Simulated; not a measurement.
# Ag4Se6Ge2, a composed functional: a self-consistent calculation at fixed positions

Program: an electronic-structure code (development build), plane waves with its own PAW datasets. The cell is a known structure type with other elements put in, at an estimated volume. It was generated, and needn't be a real material.

## Input

Lengths are in Å, energies in eV and positions fractional. Keys for the starting density, mixing and convergence are left out.

```yaml
crystal:
  lattice:
    - [6.071657, 3.64526, 0.0]
    - [6.071657, -3.64526, 0.0]
    - [0.0, 0.0, -6.533559]
  atoms:
    - { symbol: Ag, position: [0.998, 0.306, 0.027] }
    - { symbol: Ag, position: [0.002, 0.694, 0.527] }
    - { symbol: Ag, position: [0.694, 0.002, 0.027] }
    - { symbol: Ag, position: [0.306, 0.998, 0.527] }
    - { symbol: Se, position: [0.319, 0.681, 0.689] }
    - { symbol: Se, position: [0.681, 0.319, 0.189] }
    - { symbol: Se, position: [0.948, 0.336, 0.596] }
    - { symbol: Se, position: [0.052, 0.664, 0.096] }
    - { symbol: Se, position: [0.664, 0.052, 0.596] }
    - { symbol: Se, position: [0.336, 0.948, 0.096] }
    - { symbol: Ge, position: [0.405, 0.595, 0.048] }
    - { symbol: Ge, position: [0.595, 0.405, 0.548] }
kpoints:
  mp_grid: { grid: [3, 3, 3], shift: [0.0, 0.0, 0.0] }
magnetization:
  spin_polarized: false
scf:
  occupations: { method: cold, width: 0.0502 }
  lower_state_search: "off"
hamiltonian:
  pseudopotentials: { kind: paw }
  xc:
    exchange: { pbe: { weight: 1.0, kappa: 0.654, mu: 0.1212 } }
    correlation: { pbe: { weight: 1.0, beta: 0.0429 } }
basis:
  ecutwfc: 420
```

## Result

- Free energy: -71126.6690 eV per cell, -5927.2224 eV per atom (its zero depends on the PAW datasets)
- Energy extrapolated to zero smearing: -71126.6690 eV per cell
- Valence electrons: 200
- k-points at the start of the run: 8
- Spin: not polarised

Electrons near each atom are the smooth valence density's integral over a sphere (radii in Å: Ag 1.40, Se 1.40, Ge 1.40). The spheres may overlap, only waves up to 11 Å⁻¹ are summed, and the values aren't ionic charges.

| Atom | Electrons |
|---|---|
| Ag 1 | 18.06 |
| Ag 2 | 18.06 |
| Ag 3 | 18.06 |
| Ag 4 | 18.06 |
| Se 5 | 15.35 |
| Se 6 | 15.35 |
| Se 7 | 15.06 |
| Se 8 | 15.06 |
| Se 9 | 15.06 |
| Se 10 | 15.06 |
| Ge 11 | 13.31 |
| Ge 12 | 13.31 |

Long-wave Fourier components of the smooth valence density, as its integral over the cell times exp(-iG·r), in electrons:

| h k l | d, Å | Re | Im |
|---|---|---|---|
| 0 1 0 | 6.250 | 2.22 | 0.00 |
| 1 0 0 | 6.250 | 2.22 | 0.00 |
| 1 1 0 | 6.072 | 18.6 | 0.00 |
| 0 1 1 | 4.516 | -5.61 | -0.16 |
| 0 1 -1 | 4.516 | 5.61 | -0.16 |
| 1 0 1 | 4.516 | 5.61 | 0.16 |
| 1 0 -1 | 4.516 | -5.61 | 0.16 |
| 1 -1 0 | 3.645 | -65.4 | 0.00 |
| 1 2 0 | 3.539 | -72.4 | 0.00 |
| 2 1 0 | 3.539 | -72.4 | 0.00 |
| 0 0 2 | 3.267 | 66.7 | -87.8 |
| 1 -1 1 | 3.183 | -18.8 | 35.6 |
| 1 -1 -1 | 3.183 | 18.8 | 35.6 |
| 0 2 0 | 3.125 | 6.40 | 0.00 |

This state isn't known to be the ground state.
